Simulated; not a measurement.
# ISb2Te2, PBE: a self-consistent calculation at fixed positions

Program: an electronic-structure code (development build), plane waves with its own PAW datasets. The system is an isolated atom, molecule or cluster in a periodic box.

## Input

Lengths are in Å, energies in eV and positions fractional. Keys for the starting density, mixing and convergence are left out.

```yaml
crystal:
  lattice:
    - [13.188755, 0.0, 0.0]
    - [0.0, 14.932628, 0.0]
    - [0.0, 0.0, 14.607871]
  atoms:
    - { symbol: I, position: [0.520137192, 0.536057142, 0.358381852] }
    - { symbol: Sb, position: [0.603056098, 0.619291318, 0.538750206] }
    - { symbol: Te, position: [0.396943902, 0.649412299, 0.576176863] }
    - { symbol: Te, position: [0.582738974, 0.445615826, 0.641618148] }
    - { symbol: Sb, position: [0.531618536, 0.350587701, 0.460248693] }
kpoints:
  mp_grid: { grid: [1, 1, 1], shift: [0.0, 0.0, 0.0] }
magnetization:
  spin_polarized: false
scf:
  occupations: { method: fermi_dirac }
  lower_state_search: "off"
hamiltonian:
  pseudopotentials: { kind: paw }
  xc: pbe
total_charge: -1
basis:
  ecutwfc: 420
```

## Result

- Free energy: -34442.0077 eV per cell, -6888.4015 eV per atom (its zero depends on the PAW datasets)
- Energy extrapolated to zero smearing: -34441.8735 eV per cell
- Valence electrons: 80
- k-points at the start of the run: 1
- Spin: not polarised

Electrons near each atom are the smooth valence density's integral over a sphere (radii in Å: I 1.40, Sb 1.40, Te 1.40). The spheres may overlap, only waves up to 11 Å⁻¹ are summed, and the values aren't ionic charges.

| Atom | Electrons |
|---|---|
| I 1 | 15.03 |
| Sb 2 | 12.88 |
| Te 3 | 14.01 |
| Te 4 | 13.97 |
| Sb 5 | 12.85 |

Long-wave Fourier components of the smooth valence density, as its integral over the cell times exp(-iG·r), in electrons:

| h k l | d, Å | Re | Im |
|---|---|---|---|
| 0 1 0 | 14.933 | -59.9 | 9.30 |
| 0 0 1 | 14.608 | -62.9 | 6.45 |
| 1 0 0 | 13.189 | -68.4 | 11.9 |
| 0 1 1 | 10.442 | 41.2 | -11.7 |
| 0 1 -1 | 10.442 | 49.4 | -4.77 |
| 1 1 0 | 9.885 | 57.8 | -17.1 |
| 1 -1 0 | 9.885 | 45.6 | -6.03 |
| 1 0 1 | 9.789 | 52.2 | -11.4 |
| 1 0 -1 | 9.789 | 54.9 | -6.03 |
| 1 1 1 | 8.187 | -38.0 | 17.4 |
| 1 1 -1 | 8.187 | -48.6 | 8.53 |
| 1 -1 1 | 8.187 | -34.8 | 0.65 |
| 1 -1 -1 | 8.187 | -34.0 | 6.59 |
| 0 2 0 | 7.466 | 17.6 | -11.8 |

This state isn't known to be the ground state.
